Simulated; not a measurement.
# O4Na3Cu4, r2SCAN: a self-consistent calculation at fixed positions

Program: an electronic-structure code (development build), plane waves with its own PAW datasets. The cell is a crystal's, with a point defect. It was generated, and needn't be a real material.

## Input

Lengths are in Å, energies in eV and positions fractional. Keys for the starting density, mixing and convergence are left out.

```yaml
crystal:
  lattice:
    - [-0.039261, -0.010442, 4.761727]
    - [4.390967, -4.436184, 2.353495]
    - [4.527725, 4.533681, -2.428065]
  atoms:
    - { symbol: O, position: [0.736221, 0.208651, 0.156259] }
    - { symbol: O, position: [0.045394, 0.215994, 0.830031] }
    - { symbol: O, position: [0.749232, 0.802629, 0.829155] }
    - { symbol: O, position: [0.397429, 0.832626, 0.17338] }
    - { symbol: Na, position: [0.216739, 0.190635, 0.150374] }
    - { symbol: Na, position: [0.611975, 0.202697, 0.819602] }
    - { symbol: Na, position: [0.267352, 0.828332, 0.831619] }
    - { symbol: Cu, position: [0.898845, 0.238058, 0.505389] }
    - { symbol: Cu, position: [0.86888, 0.486921, 0.774799] }
    - { symbol: Cu, position: [0.57209, 0.807505, 0.507985] }
    - { symbol: Cu, position: [0.600435, 0.535789, 0.23711] }
kpoints:
  mp_grid: { grid: [4, 3, 3], shift: [0.5, 0.5, 0.5] }
magnetization:
  spin_polarized: false
scf:
  occupations: { method: fermi_dirac }
  lower_state_search: "off"
hamiltonian:
  pseudopotentials: { kind: paw }
  xc: r2scan
basis:
  ecutwfc: 500
```

## Result

- Free energy: -33260.8288 eV per cell, -3023.7117 eV per atom (its zero depends on the PAW datasets)
- Energy extrapolated to zero smearing: -33260.7235 eV per cell
- Valence electrons: 127
- k-points at the start of the run: 18
- Spin: not polarised

Electrons near each atom are the smooth valence density's integral over a sphere (radii in Å: O 0.95, Na 1.40, Cu 1.40). The spheres may overlap, only waves up to 11 Å⁻¹ are summed, and the values aren't ionic charges.

| Atom | Electrons |
|---|---|
| O 1 | 5.50 |
| O 2 | 5.72 |
| O 3 | 5.53 |
| O 4 | 5.53 |
| Na 5 | 8.57 |
| Na 6 | 8.56 |
| Na 7 | 8.45 |
| Cu 8 | 18.34 |
| Cu 9 | 19.16 |
| Cu 10 | 18.35 |
| Cu 11 | 18.57 |

Long-wave Fourier components of the smooth valence density, as its integral over the cell times exp(-iG·r), in electrons:

| h k l | d, Å | Re | Im |
|---|---|---|---|
| 0 0 1 | 6.389 | -7.39 | 9.32 |
| 0 1 0 | 6.252 | -10.5 | -7.47 |
| 0 1 -1 | 4.479 | -2.84 | -5.67 |
| 0 1 1 | 4.458 | -3.21 | -1.68 |
| 1 0 -1 | 4.229 | 9.06 | -42.1 |
| 1 1 -1 | 4.211 | 6.01 | 33.2 |
| 1 0 0 | 4.197 | -8.14 | 34.6 |
| 1 1 0 | 4.171 | 2.53 | -57.2 |
| 0 0 2 | 3.195 | -18.8 | 3.92 |
| 0 2 0 | 3.126 | -26.5 | 3.49 |
| 1 0 -2 | 3.100 | 9.25 | -9.55 |
| 1 1 -2 | 3.097 | 0.46 | 3.60 |
| 1 -1 -1 | 3.063 | -1.80 | -1.31 |
| 1 0 1 | 3.063 | -7.15 | 6.92 |

This state isn't known to be the ground state.
